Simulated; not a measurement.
# InNSc3, PBE: a self-consistent calculation at fixed positions

Program: an electronic-structure code (development build), plane waves with its own PAW datasets. The cell is strained, with displaced atoms. It was generated, and needn't be a real material.

## Input

Lengths are in Å, energies in eV and positions fractional. Keys for the starting density, mixing and convergence are left out.

```yaml
crystal:
  lattice:
    - [4.533838, -0.005354, 0.005058]
    - [-0.005354, 4.472162, 0.001194]
    - [0.005058, 0.001194, 4.511614]
  atoms:
    - { symbol: In, position: [0.049728, 0.006414, 0.032332] }
    - { symbol: "N", position: [0.53872, 0.528513, 0.501919] }
    - { symbol: Sc, position: [0.515185, 0.521547, 0.076616] }
    - { symbol: Sc, position: [0.039795, 0.489616, 0.523833] }
    - { symbol: Sc, position: [0.535735, 0.022371, 0.560414] }
kpoints:
  mp_grid: { grid: [4, 4, 4], shift: [0.5, 0.5, 0.5] }
magnetization:
  spin_polarized: true
scf:
  occupations: { method: fermi_dirac }
hamiltonian:
  pseudopotentials: { kind: paw }
  xc: pbe
basis:
  ecutwfc: 420
```

## Result

- Free energy: -12394.2725 eV per cell, -2478.8545 eV per atom (its zero depends on the PAW datasets)
- Energy extrapolated to zero smearing: -12394.2224 eV per cell
- Valence electrons: 51
- k-points at the start of the run: 32
- Spin: collinear, with every site's spin moment under 0.01 μB

Electrons near each atom are the smooth valence density's integral over a sphere (radii in Å: In 1.40, N 1.02, Sc 1.40). The spheres may overlap, only waves up to 11 Å⁻¹ are summed, and the values aren't ionic charges.

| Atom | Electrons |
|---|---|
| In 1 | 11.63 |
| N 2 | 4.95 |
| Sc 3 | 9.90 |
| Sc 4 | 9.65 |
| Sc 5 | 9.66 |

Long-wave Fourier components of the smooth valence density, as its integral over the cell times exp(-iG·r), in electrons:

| h k l | d, Å | Re | Im |
|---|---|---|---|
| 1 0 0 | 4.534 | -2.91 | -1.50 |
| 0 0 1 | 4.512 | -3.01 | -1.53 |
| 0 1 0 | 4.472 | -2.46 | -0.23 |
| 1 0 1 | 3.202 | 4.27 | -2.39 |
| 1 0 -1 | 3.194 | 5.27 | -2.56 |
| 1 -1 0 | 3.188 | 5.06 | 0.50 |
| 1 1 0 | 3.180 | 4.56 | -2.18 |
| 0 1 1 | 3.177 | 6.73 | 3.99 |
| 0 1 -1 | 3.175 | 5.23 | -1.75 |
| 1 -1 1 | 2.605 | 17.7 | -10.1 |
| 1 -1 -1 | 2.602 | 19.0 | 3.20 |
| 1 1 1 | 2.602 | 16.3 | -11.4 |
| 1 1 -1 | 2.597 | 20.1 | 1.54 |
| 2 0 0 | 2.267 | 20.0 | -9.75 |

This state isn't known to be the ground state.
